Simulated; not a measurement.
# Rh2Bi2, r2SCAN: a self-consistent calculation at fixed positions

Program: an electronic-structure code (development build), plane waves with its own PAW datasets. The cell is strained, with displaced atoms. It was generated, and needn't be a real material.

## Input

Lengths are in Å, energies in eV and positions fractional. Keys for the starting density, mixing and convergence are left out.

```yaml
crystal:
  lattice:
    - [4.12394, 0.04309, 0.027033]
    - [-2.024653, 3.633055, 0.000544]
    - [0.037394, 0.022457, 5.787252]
  atoms:
    - { symbol: Rh, position: [0.980934, 0.956481, 0.985903] }
    - { symbol: Rh, position: [0.987726, 0.044634, 0.529166] }
    - { symbol: Bi, position: [0.340738, 0.634351, 0.231747] }
    - { symbol: Bi, position: [0.695455, 0.307085, 0.769161] }
kpoints:
  mp_grid: { grid: [5, 5, 3], shift: [0.0, 0.5, 0.0] }
magnetization:
  spin_polarized: false
scf:
  occupations: { method: fermi_dirac, width: 0.1208 }
  lower_state_search: "off"
hamiltonian:
  pseudopotentials: { kind: paw }
  xc: r2scan
basis:
  ecutwfc: 500
```

## Result

- Free energy: -37652.5593 eV per cell, -9413.1398 eV per atom (its zero depends on the PAW datasets)
- Energy extrapolated to zero smearing: -37652.4910 eV per cell
- Valence electrons: 64
- k-points at the start of the run: 38
- Spin: not polarised

Electrons near each atom are the smooth valence density's integral over a sphere (radii in Å: Rh 1.40, Bi 1.40). The spheres may overlap, only waves up to 11 Å⁻¹ are summed, and the values aren't ionic charges.

| Atom | Electrons |
|---|---|
| Rh 1 | 16.44 |
| Rh 2 | 16.37 |
| Bi 3 | 12.87 |
| Bi 4 | 13.06 |

Long-wave Fourier components of the smooth valence density, as its integral over the cell times exp(-iG·r), in electrons:

| h k l | d, Å | Re | Im |
|---|---|---|---|
| 0 0 1 | 5.787 | 3.06 | 4.04 |
| 0 1 0 | 3.654 | 14.2 | -1.90 |
| 1 0 0 | 3.623 | 16.3 | 3.39 |
| 1 -1 0 | 3.560 | 13.9 | 5.40 |
| 0 1 1 | 3.100 | 13.1 | 11.2 |
| 1 0 1 | 3.092 | -15.4 | 5.25 |
| 0 1 -1 | 3.079 | -14.6 | 0.40 |
| 1 0 -1 | 3.050 | 13.7 | -3.97 |
| 1 -1 1 | 3.042 | 11.9 | -6.27 |
| 1 -1 -1 | 3.022 | -12.4 | -4.13 |
| 0 0 2 | 2.893 | 5.29 | -1.85 |
| 1 0 2 | 2.278 | 17.8 | -0.21 |
| 0 1 2 | 2.277 | 21.2 | -0.06 |
| 0 1 -2 | 2.260 | 19.1 | 2.10 |

This state isn't known to be the ground state.
